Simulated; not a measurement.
# CoO, PBE +U: a self-consistent calculation at fixed positions

Program: an electronic-structure code (development build), plane waves with its own PAW datasets. The cell is a known structure type with other elements put in, at an estimated volume. It was generated, and needn't be a real material.

## Input

Lengths are in Å, energies in eV and positions fractional. Keys for the starting density, mixing and convergence are left out.

```yaml
crystal:
  lattice:
    - [0.0, 2.17328213, 2.17328213]
    - [2.17328213, 0.0, 2.17328213]
    - [2.17328213, 2.17328213, 0.0]
  atoms:
    - { symbol: Co, position: [0.0, 0.0, 0.0], spin: 3.0 }
    - { symbol: O, position: [0.5, 0.5, 0.5] }
kpoints:
  mp_grid: { grid: [7, 7, 7], shift: [0.0, 0.0, 0.0] }
magnetization:
  spin_polarized: true
scf:
  occupations: { method: fermi_dirac, width: 0.0274 }
hamiltonian:
  pseudopotentials: { kind: paw }
  xc: pbe
  hubbard:
    projectors: all-electron-ortho-atomic
    sites: [{ species: Co, l: d, u_eff: 3.98 }]
basis:
  ecutwfc: 420
```

## Result

- Free energy: -5691.3194 eV per cell, -2845.6597 eV per atom (its zero depends on the PAW datasets)
- Energy extrapolated to zero smearing: -5691.3194 eV per cell
- Valence electrons: 23
- k-points at the start of the run: 172 (the crystal's symmetry wasn't imposed)
- Spin: collinear
- Total spin moment of the cell: about 3.0 μB

Electrons near each atom are the smooth valence density's integral over a sphere (radii in Å: Co 1.39, O 0.95). The spheres may overlap, only waves up to 11 Å⁻¹ are summed, and the values aren't ionic charges. The spin moments are the program's own, from other spheres that don't overlap.

| Atom | Electrons | Spin moment, μB |
|---|---|---|
| Co 1 | 16.25 | 2.63 |
| O 2 | 5.74 | 0.20 |

Eigenvalues of the Hubbard occupation matrices (spin up; spin down):

- Co 1 3d: 1.00 1.00 1.00 1.00 1.00; 0.04 0.12 0.12 0.99 0.99

Long-wave Fourier components of the smooth valence density, as its integral over the cell times exp(-iG·r), in electrons:

| h k l | d, Å | Re | Im |
|---|---|---|---|
| 0 0 1 | 2.510 | 7.39 | 0.00 |
| 0 1 0 | 2.510 | 7.36 | 0.00 |
| 1 0 0 | 2.510 | 7.36 | 0.00 |
| 1 1 1 | 2.510 | 7.36 | 0.00 |
| 0 1 1 | 2.173 | 13.6 | 0.00 |
| 1 0 1 | 2.173 | 13.6 | 0.00 |
| 1 1 0 | 2.173 | 13.6 | 0.00 |
| 0 1 -1 | 1.537 | 9.33 | 0.00 |
| 1 0 -1 | 1.537 | 9.33 | 0.00 |
| 1 1 2 | 1.537 | 9.33 | 0.00 |
| 1 -1 0 | 1.537 | 9.16 | 0.00 |
| 1 2 1 | 1.537 | 9.16 | 0.00 |
| 2 1 1 | 1.537 | 9.16 | 0.00 |
| 0 1 2 | 1.310 | 4.69 | 0.00 |

This state isn't known to be the ground state.
